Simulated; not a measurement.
# CuCrS2, BLYP: a self-consistent calculation at fixed positions

Program: an electronic-structure code (development build), plane waves with its own PAW datasets. The cell is a crystal's, with a point defect. It was generated, and needn't be a real material.

## Input

Lengths are in Å, energies in eV and positions fractional. Keys for the starting density, mixing and convergence are left out.

```yaml
crystal:
  lattice:
    - [1.776139, 3.032013, -0.015751]
    - [-1.787607, 3.038634, 0.014075]
    - [-1.837509, 1.013338, 6.32096]
  atoms:
    - { symbol: Cu, position: [0.23145, 0.506875, 0.786107] }
    - { symbol: Cr, position: [0.844405, 0.290082, 0.585356] }
    - { symbol: S, position: [0.148476, 0.721933, 0.392491] }
    - { symbol: S, position: [0.007725, 0.999591, 0.992627] }
kpoints:
  mp_grid: { grid: [6, 6, 3], shift: [0.5, 0.0, 0.5] }
magnetization:
  spin_polarized: false
scf:
  occupations: { method: fermi_dirac }
  lower_state_search: "off"
hamiltonian:
  pseudopotentials: { kind: paw }
  xc: blyp
basis:
  ecutwfc: 420
```

## Result

- Free energy: -11831.6591 eV per cell, -2957.9148 eV per atom (its zero depends on the PAW datasets)
- Energy extrapolated to zero smearing: -11831.5918 eV per cell
- Valence electrons: 45
- k-points at the start of the run: 54
- Spin: not polarised

Electrons near each atom are the smooth valence density's integral over a sphere (radii in Å: Cu 1.40, Cr 1.40, S 1.32). The spheres may overlap, only waves up to 11 Å⁻¹ are summed, and the values aren't ionic charges.

| Atom | Electrons |
|---|---|
| Cu 1 | 18.89 |
| Cr 2 | 13.57 |
| S 3 | 5.42 |
| S 4 | 5.29 |

Long-wave Fourier components of the smooth valence density, as the integral over the cell of the density times exp(-iG·r), in electrons:

| h k l | d, Å | Re | Im |
|---|---|---|---|
| 0 0 1 | 6.306 | -5.70 | 20.8 |
| 0 0 2 | 3.153 | -5.24 | 1.05 |
| 0 1 1 | 3.045 | 7.45 | -9.04 |
| 1 0 0 | 3.021 | 11.1 | -8.88 |
| 1 1 0 | 2.997 | 9.50 | 9.23 |
| 1 0 -1 | 2.931 | -11.5 | -11.8 |
| 0 1 0 | 2.915 | -14.6 | -5.87 |
| 1 1 1 | 2.890 | -13.7 | 8.77 |
| 0 1 2 | 2.597 | 3.68 | -8.14 |
| 1 0 1 | 2.557 | 5.85 | -4.43 |
| 1 1 -1 | 2.555 | 4.87 | 5.96 |
| 1 0 -2 | 2.401 | -10.1 | 16.4 |
| 0 1 -1 | 2.371 | -3.62 | 18.6 |
| 1 1 2 | 2.367 | -6.66 | -17.8 |

This state isn't known to be the ground state. Spin polarisation was switched off, and a magnetic state may lie much lower.
